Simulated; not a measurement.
# Cl4Ce2, r2SCAN +U: a self-consistent calculation at fixed positions

Program: an electronic-structure code (development build), plane waves with its own PAW datasets. The cell is a known structure type with other elements put in, at an estimated volume. It was generated, and needn't be a real material.

## Input

Lengths are in Å, energies in eV and positions fractional. Keys for the starting density, mixing and convergence are left out.

```yaml
crystal:
  lattice:
    - [2.29811375, 6.89434027, -5.59688916]
    - [4.59622651, 0.0, 0.0]
    - [-2.29811375, 2.29811276, 5.59688916]
  atoms:
    - { symbol: Cl, position: [0.125, 0.25, 0.625], spin: 0.0 }
    - { symbol: Cl, position: [0.625, 0.25, 0.125], spin: 0.0 }
    - { symbol: Cl, position: [0.375, 0.75, 0.875], spin: 0.0 }
    - { symbol: Cl, position: [0.875, 0.75, 0.375], spin: 0.0 }
    - { symbol: Ce, position: [0.0, 0.0, 0.0], spin: 1.0 }
    - { symbol: Ce, position: [0.5, 0.0, 0.5], spin: 1.0 }
kpoints:
  mp_grid: { grid: [2, 4, 3], shift: [0.0, 0.5, 0.5] }
magnetization:
  spin_polarized: true
scf:
  occupations: { method: fermi_dirac, width: 0.0302 }
hamiltonian:
  pseudopotentials: { kind: paw }
  xc: r2scan
  hubbard:
    projectors: all-electron-ortho-atomic
    sites: [{ species: Ce, l: f, u_eff: 6.36 }]
basis:
  ecutwfc: 500
```

## Result

- Free energy: -17519.5143 eV per cell, -2919.9190 eV per atom (its zero depends on the PAW datasets)
- Energy extrapolated to zero smearing: -17519.5099 eV per cell
- Valence electrons: 52
- k-points at the start of the run: 12
- Spin: collinear
- Total spin moment of the cell: about 4.0 μB

Electrons near each atom are the smooth valence density's integral over a sphere (radii in Å: Cl 1.28, Ce 1.40). The spheres may overlap, only waves up to 11 Å⁻¹ are summed, and the values aren't ionic charges. The spin moments are the program's own, from other spheres that don't overlap.

| Atom | Electrons | Spin moment, μB |
|---|---|---|
| Cl 1 | 6.14 | -0.01 |
| Cl 2 | 6.14 | -0.01 |
| Cl 3 | 6.14 | -0.01 |
| Cl 4 | 6.14 | -0.01 |
| Ce 5 | 9.00 | 1.52 |
| Ce 6 | 9.00 | 1.52 |

Long-wave Fourier components of the smooth valence density, as its integral over the cell times exp(-iG·r), in electrons:

| h k l | d, Å | Re | Im |
|---|---|---|---|
| 1 0 -1 | 5.597 | -7.18 | 0.00 |
| 2 0 0 | 4.252 | 13.7 | 0.00 |
| 0 1 0 | 4.252 | 13.7 | 0.00 |
| 1 1 -1 | 4.252 | 13.7 | 0.00 |
| 1 0 1 | 4.252 | 13.7 | 0.00 |
| 1 -1 1 | 3.250 | -5.67 | 0.00 |
| 2 1 0 | 3.250 | -5.65 | 0.00 |
| 3 0 -1 | 2.897 | 8.76 | 0.00 |
| 1 -1 -1 | 2.897 | 8.80 | 0.00 |
| 2 1 -2 | 2.897 | 8.80 | 0.00 |
| 0 0 2 | 2.897 | 8.77 | 0.00 |
| 2 -1 0 | 2.811 | 20.6 | 0.00 |
| 3 1 -1 | 2.811 | 20.7 | 0.00 |
| 0 1 -2 | 2.811 | 20.6 | 0.00 |

This state isn't known to be the ground state. An open f shell has many self-consistent states, and a run often ends in a higher one.
